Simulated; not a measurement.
# Rb2FeF6Na, HSE06: a self-consistent calculation at fixed positions

Program: an electronic-structure code (development build), plane waves with its own PAW datasets. The cell is a known structure type with other elements put in, at an estimated volume. It was generated, and needn't be a real material.

## Input

Lengths are in Å, energies in eV and positions fractional. Keys for the starting density, mixing and convergence are left out.

```yaml
crystal:
  lattice:
    - [0.0, 4.411256, 4.411256]
    - [4.411256, 0.0, 4.411256]
    - [4.411256, 4.411256, 0.0]
  atoms:
    - { symbol: Rb, position: [0.25, 0.25, 0.25] }
    - { symbol: Rb, position: [0.75, 0.75, 0.75] }
    - { symbol: Fe, position: [0.0, 0.0, 0.0] }
    - { symbol: F, position: [0.7769, 0.2231, 0.2231] }
    - { symbol: F, position: [0.2231, 0.7769, 0.2231] }
    - { symbol: F, position: [0.2231, 0.7769, 0.7769] }
    - { symbol: F, position: [0.7769, 0.2231, 0.7769] }
    - { symbol: F, position: [0.2231, 0.2231, 0.7769] }
    - { symbol: F, position: [0.7769, 0.7769, 0.2231] }
    - { symbol: Na, position: [0.5, 0.5, 0.5] }
kpoints:
  mp_grid: { grid: [2, 2, 2], shift: [0, 0, 0] }
magnetization:
  spin_polarized: false
scf:
  occupations: { method: fermi_dirac }
hamiltonian:
  pseudopotentials: { kind: paw }
  xc: hse06
basis:
  ecutwfc: 420
```

## Result

The hybrid ran on the mesh above. Its free energy and density were then corrected to a 4×4×4 mesh, by adding the change that a PBE run showed between the two meshes.

- Free energy: -17361.2811 eV per cell, -1736.1281 eV per atom (its zero depends on the PAW datasets)
- Valence electrons: 85
- k-points at the start of the run: 3
- Spin: not polarised

Electrons near each atom are the smooth valence density's integral over a sphere (radii in Å: Rb 1.40, Fe 1.40, F 0.96, Na 1.40). The spheres may overlap, only waves up to 11 Å⁻¹ are summed, and the values aren't ionic charges.

| Atom | Electrons |
|---|---|
| Rb 1 | 7.44 |
| Rb 2 | 7.44 |
| Fe 3 | 15.92 |
| F 4 | 6.71 |
| F 5 | 6.71 |
| F 6 | 6.71 |
| F 7 | 6.71 |
| F 8 | 6.71 |
| F 9 | 6.71 |
| Na 10 | 8.22 |

Long-wave Fourier components of the smooth valence density, as its integral over the cell times exp(-iG·r), in electrons:

| h k l | d, Å | Re | Im |
|---|---|---|---|
| 0 0 1 | 5.094 | 12.5 | 0.00 |
| 0 1 0 | 5.094 | 12.5 | 0.00 |
| 1 0 0 | 5.094 | 12.5 | 0.00 |
| 1 1 1 | 5.094 | 12.5 | 0.00 |
| 0 1 1 | 4.411 | 22.1 | 0.00 |
| 1 0 1 | 4.411 | 22.1 | 0.00 |
| 1 1 0 | 4.411 | 22.1 | 0.00 |
| 0 1 -1 | 3.119 | 16.9 | 0.00 |
| 1 0 -1 | 3.119 | 16.9 | 0.00 |
| 1 1 2 | 3.119 | 16.9 | 0.00 |
| 1 2 1 | 3.119 | 16.9 | 0.00 |
| 1 -1 0 | 3.119 | 16.9 | 0.00 |
| 2 1 1 | 3.119 | 16.9 | 0.00 |
| 0 1 2 | 2.660 | 2.53 | 0.00 |

This state isn't known to be the ground state.
